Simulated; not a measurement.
# La8S8O8Ag8, PBE: a self-consistent calculation at fixed positions

Program: an electronic-structure code (development build), plane waves with its own PAW datasets. The cell is disordered. It was generated, and needn't be a real material.

## Input

Lengths are in Å, energies in eV and positions fractional. Keys for the starting density, mixing and convergence are left out.

```yaml
crystal:
  lattice:
    - [9.419129, 1.036249, -0.700026]
    - [-0.743023, 8.253685, 0.680412]
    - [-0.023116, 0.05227, 7.937678]
  atoms:
    - { symbol: La, position: [0.736686, 0.859078, 0.31235] }
    - { symbol: La, position: [0.884432, 0.604832, 0.649567] }
    - { symbol: La, position: [0.077488, 0.931324, 0.201044] }
    - { symbol: La, position: [0.118616, 0.580934, 0.006168] }
    - { symbol: La, position: [0.41999, 0.067733, 0.215227] }
    - { symbol: La, position: [0.212369, 0.117333, 0.545479] }
    - { symbol: La, position: [0.009629, 0.219257, 0.855324] }
    - { symbol: La, position: [0.726001, 0.243253, 0.091384] }
    - { symbol: S, position: [0.138889, 0.886683, 0.813572] }
    - { symbol: S, position: [0.769677, 0.067726, 0.707297] }
    - { symbol: S, position: [0.593962, 0.581318, 0.452931] }
    - { symbol: S, position: [0.719576, 0.336861, 0.573819] }
    - { symbol: S, position: [0.289744, 0.305403, 0.973917] }
    - { symbol: S, position: [0.128535, 0.785869, 0.557305] }
    - { symbol: S, position: [0.273587, 0.357913, 0.276448] }
    - { symbol: S, position: [0.579711, 0.599973, 0.725827] }
    - { symbol: O, position: [0.464312, 0.80626, 0.072677] }
    - { symbol: O, position: [0.930707, 0.398703, 0.276552] }
    - { symbol: O, position: [0.373691, 0.676574, 0.94035] }
    - { symbol: O, position: [0.020374, 0.244504, 0.183748] }
    - { symbol: O, position: [0.627074, 0.476955, 0.246762] }
    - { symbol: O, position: [0.153942, 0.400506, 0.647182] }
    - { symbol: O, position: [0.855094, 0.523261, 0.074949] }
    - { symbol: O, position: [0.929664, 0.921858, 0.654927] }
    - { symbol: Ag, position: [0.64436, 0.650596, 0.018916] }
    - { symbol: Ag, position: [0.579238, 0.973817, 0.892966] }
    - { symbol: Ag, position: [0.532375, 0.137574, 0.578119] }
    - { symbol: Ag, position: [0.341414, 0.691236, 0.281231] }
    - { symbol: Ag, position: [0.889, 0.159024, 0.446574] }
    - { symbol: Ag, position: [0.324825, 0.583457, 0.63586] }
    - { symbol: Ag, position: [0.106478, 0.542683, 0.395349] }
    - { symbol: Ag, position: [0.856085, 0.846885, 0.920348] }
kpoints:
  mp_grid: { grid: [2, 2, 3], shift: [0.0, 0.0, 0.5] }
magnetization:
  spin_polarized: false
scf:
  occupations: { method: methfessel_paxton, width: 0.2926 }
  lower_state_search: "off"
hamiltonian:
  pseudopotentials: { kind: paw }
  xc: pbe
basis:
  ecutwfc: 420
```

## Result

- Free energy: -122471.3816 eV per cell, -3827.2307 eV per atom (its zero depends on the PAW datasets)
- Energy extrapolated to zero smearing: -122471.3687 eV per cell
- Valence electrons: 336
- k-points at the start of the run: 8
- Spin: not polarised

Electrons near each atom are the smooth valence density's integral over a sphere (radii in Å: La 1.40, S 1.32, O 0.95, Ag 1.40). The spheres may overlap, only waves up to 11 Å⁻¹ are summed, and the values aren't ionic charges.

| Atom | Electrons |
|---|---|
| La 1 | 8.26 |
| La 2 | 8.27 |
| La 3 | 8.32 |
| La 4 | 8.27 |
| La 5 | 8.32 |
| La 6 | 8.28 |
| La 7 | 8.31 |
| La 8 | 8.19 |
| S 9 | 5.40 |
| S 10 | 5.57 |
| S 11 | 5.45 |
| S 12 | 5.40 |
| S 13 | 5.28 |
| S 14 | 5.50 |
| S 15 | 5.35 |
| S 16 | 5.42 |
| O 17 | 5.50 |
| O 18 | 5.41 |
| O 19 | 5.39 |
| O 20 | 5.47 |
| O 21 | 5.52 |
| O 22 | 5.54 |
| O 23 | 5.43 |
| O 24 | 5.54 |
| Ag 25 | 18.19 |
| Ag 26 | 18.12 |
| Ag 27 | 18.19 |
| Ag 28 | 18.06 |
| Ag 29 | 18.18 |
| Ag 30 | 18.07 |
| Ag 31 | 18.27 |
| Ag 32 | 18.22 |

Long-wave Fourier components of the smooth valence density, as its integral over the cell times exp(-iG·r), in electrons:

| h k l | d, Å | Re | Im |
|---|---|---|---|
| 1 0 0 | 9.472 | 5.25 | 9.91 |
| 0 1 0 | 8.280 | -7.03 | 25.7 |
| 0 0 1 | 7.883 | -4.97 | -6.10 |
| 1 0 -1 | 6.304 | -3.52 | 34.1 |
| 1 1 0 | 6.299 | 3.70 | 15.1 |
| 1 -1 0 | 6.172 | -16.5 | 50.9 |
| 0 1 1 | 5.984 | 9.23 | 56.4 |
| 1 0 1 | 5.841 | -26.9 | 23.0 |
| 0 1 -1 | 5.469 | 13.3 | 15.8 |
| 1 -1 -1 | 5.163 | 22.5 | -17.0 |
| 1 1 1 | 4.962 | -56.7 | -32.6 |
| 1 1 -1 | 4.880 | 2.45 | -14.0 |
| 2 0 0 | 4.736 | 2.58 | -3.12 |
| 1 -1 1 | 4.604 | 27.9 | 13.8 |

This state isn't known to be the ground state.
